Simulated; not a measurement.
# Br6C2H2, PBE: a self-consistent calculation at fixed positions

Program: an electronic-structure code (development build), plane waves with its own PAW datasets. The cell is strained, with displaced atoms. It was generated, and needn't be a real material.

## Input

Lengths are in Å, energies in eV and positions fractional. Keys for the starting density, mixing and convergence are left out.

```yaml
crystal:
  lattice:
    - [6.356309, -0.120134, 0.257081]
    - [-3.282194, 5.729245, -0.158249]
    - [0.291257, -0.038865, 7.19643]
  atoms:
    - { symbol: Br, position: [0.700213, 0.660066, 0.990579] }
    - { symbol: Br, position: [0.033084, 0.681461, 0.499094] }
    - { symbol: Br, position: [0.384409, 0.062179, 0.010789] }
    - { symbol: Br, position: [0.316619, 0.372299, 0.496019] }
    - { symbol: Br, position: [0.945803, 0.303557, 0.004425] }
    - { symbol: Br, position: [0.641252, 0.952023, 0.507703] }
    - { symbol: C, position: [0.672515, 0.344311, 0.083816] }
    - { symbol: C, position: [0.326824, 0.667383, 0.574473] }
    - { symbol: H, position: [0.656083, 0.345007, 0.231662] }
    - { symbol: H, position: [0.346611, 0.662559, 0.728812] }
kpoints:
  mp_grid: { grid: [4, 3, 3], shift: [0.5, 0.0, 0.0] }
magnetization:
  spin_polarized: false
scf:
  occupations: { method: fermi_dirac }
  lower_state_search: "off"
hamiltonian:
  pseudopotentials: { kind: paw }
  xc: pbe
basis:
  ecutwfc: 420
```

## Result

- Free energy: -17231.5607 eV per cell, -1723.1561 eV per atom (its zero depends on the PAW datasets)
- Energy extrapolated to zero smearing: -17231.5607 eV per cell
- Valence electrons: 52
- k-points at the start of the run: 18
- Spin: not polarised

Electrons near each atom are the smooth valence density's integral over a sphere (radii in Å: Br 1.40, C 1.06, H 0.66). The spheres may overlap, only waves up to 11 Å⁻¹ are summed, and the values aren't ionic charges.

| Atom | Electrons |
|---|---|
| Br 1 | 5.99 |
| Br 2 | 6.05 |
| Br 3 | 6.18 |
| Br 4 | 6.12 |
| Br 5 | 6.16 |
| Br 6 | 6.13 |
| C 7 | 3.97 |
| C 8 | 3.88 |
| H 9 | 0.91 |
| H 10 | 0.82 |

Long-wave Fourier components of the smooth valence density, as its integral over the cell times exp(-iG·r), in electrons:

| h k l | d, Å | Re | Im |
|---|---|---|---|
| 0 0 1 | 7.179 | -0.12 | -0.30 |
| 0 1 0 | 5.666 | -4.94 | 0.21 |
| 1 -1 0 | 5.620 | -4.64 | 0.40 |
| 1 0 0 | 5.447 | -4.89 | 1.50 |
| 1 -1 1 | 4.597 | -4.18 | -8.44 |
| 1 0 1 | 4.482 | 2.77 | 9.28 |
| 0 1 -1 | 4.466 | 5.07 | -9.16 |
| 0 1 1 | 4.429 | -3.34 | -8.91 |
| 1 -1 -1 | 4.271 | 3.89 | -8.53 |
| 1 0 -1 | 4.209 | -3.11 | 8.92 |
| 0 0 2 | 3.589 | 23.1 | -5.35 |
| 1 -2 0 | 3.298 | -3.15 | -0.37 |
| 1 1 0 | 3.194 | -3.57 | 0.97 |
| 2 -1 0 | 3.169 | -1.86 | 0.00 |

This state isn't known to be the ground state.
